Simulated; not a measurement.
# Pb2Sb2O4Cl2, PBE: a self-consistent calculation at fixed positions

Program: an electronic-structure code (development build), plane waves with its own PAW datasets. The cell is strained, with displaced atoms. It was generated, and needn't be a real material.

## Input

Lengths are in Å, energies in eV and positions fractional. Keys for the starting density, mixing and convergence are left out.

```yaml
crystal:
  lattice:
    - [5.615676, -0.015507, -0.007961]
    - [2.824782, -6.18235, 0.044205]
    - [0.007741, 0.042878, -5.451274]
  atoms:
    - { symbol: Pb, position: [0.372516, 0.282286, 0.741533] }
    - { symbol: Pb, position: [0.597356, 0.786665, 0.247496] }
    - { symbol: Sb, position: [0.098544, 0.837664, 0.720496] }
    - { symbol: Sb, position: [0.945538, 0.132003, 0.275567] }
    - { symbol: O, position: [0.256312, 0.960281, 0.003265] }
    - { symbol: O, position: [0.772326, 0.030294, 0.525431] }
    - { symbol: O, position: [0.779604, 0.001976, 0.974684] }
    - { symbol: O, position: [0.258559, 0.958959, 0.465089] }
    - { symbol: Cl, position: [0.686937, 0.550249, 0.8133] }
    - { symbol: Cl, position: [0.207964, 0.514926, 0.237318] }
kpoints:
  mp_grid: { grid: [4, 3, 4], shift: [0.5, 0.0, 0.0] }
magnetization:
  spin_polarized: false
scf:
  occupations: { method: fermi_dirac, width: 0.0287 }
  lower_state_search: "off"
hamiltonian:
  pseudopotentials: { kind: paw }
  xc: pbe
basis:
  ecutwfc: 420
```

## Result

- Free energy: -41211.3280 eV per cell, -4121.1328 eV per atom (its zero depends on the PAW datasets)
- Energy extrapolated to zero smearing: -41211.3280 eV per cell
- Valence electrons: 96
- k-points at the start of the run: 24
- Spin: not polarised

Electrons near each atom are the smooth valence density's integral over a sphere (radii in Å: Pb 1.40, Sb 1.40, O 0.95, Cl 1.28). The spheres may overlap, only waves up to 11 Å⁻¹ are summed, and the values aren't ionic charges.

| Atom | Electrons |
|---|---|
| Pb 1 | 11.74 |
| Pb 2 | 12.02 |
| Sb 3 | 13.30 |
| Sb 4 | 13.40 |
| O 5 | 5.68 |
| O 6 | 5.76 |
| O 7 | 5.61 |
| O 8 | 5.85 |
| Cl 9 | 6.21 |
| Cl 10 | 6.19 |

Long-wave Fourier components of the smooth valence density, as its integral over the cell times exp(-iG·r), in electrons:

| h k l | d, Å | Re | Im |
|---|---|---|---|
| 0 1 0 | 6.174 | 25.9 | 5.60 |
| 0 0 1 | 5.451 | -1.69 | -0.14 |
| 1 1 0 | 5.122 | 12.0 | 0.54 |
| 1 0 0 | 5.101 | 5.24 | -4.69 |
| 0 1 -1 | 4.118 | -5.19 | 6.42 |
| 0 1 1 | 4.055 | -2.68 | -2.96 |
| 1 0 1 | 3.742 | 6.83 | -0.65 |
| 1 1 -1 | 3.740 | 12.8 | -5.11 |
| 1 1 1 | 3.726 | -19.7 | 1.49 |
| 1 0 -1 | 3.708 | -13.1 | 4.78 |
| 1 2 0 | 3.329 | 23.9 | -3.78 |
| 1 -1 0 | 3.311 | 11.7 | 3.69 |
| 0 2 0 | 3.087 | 4.44 | 5.18 |
| 1 2 -1 | 2.855 | 31.9 | -1.80 |

This state isn't known to be the ground state.
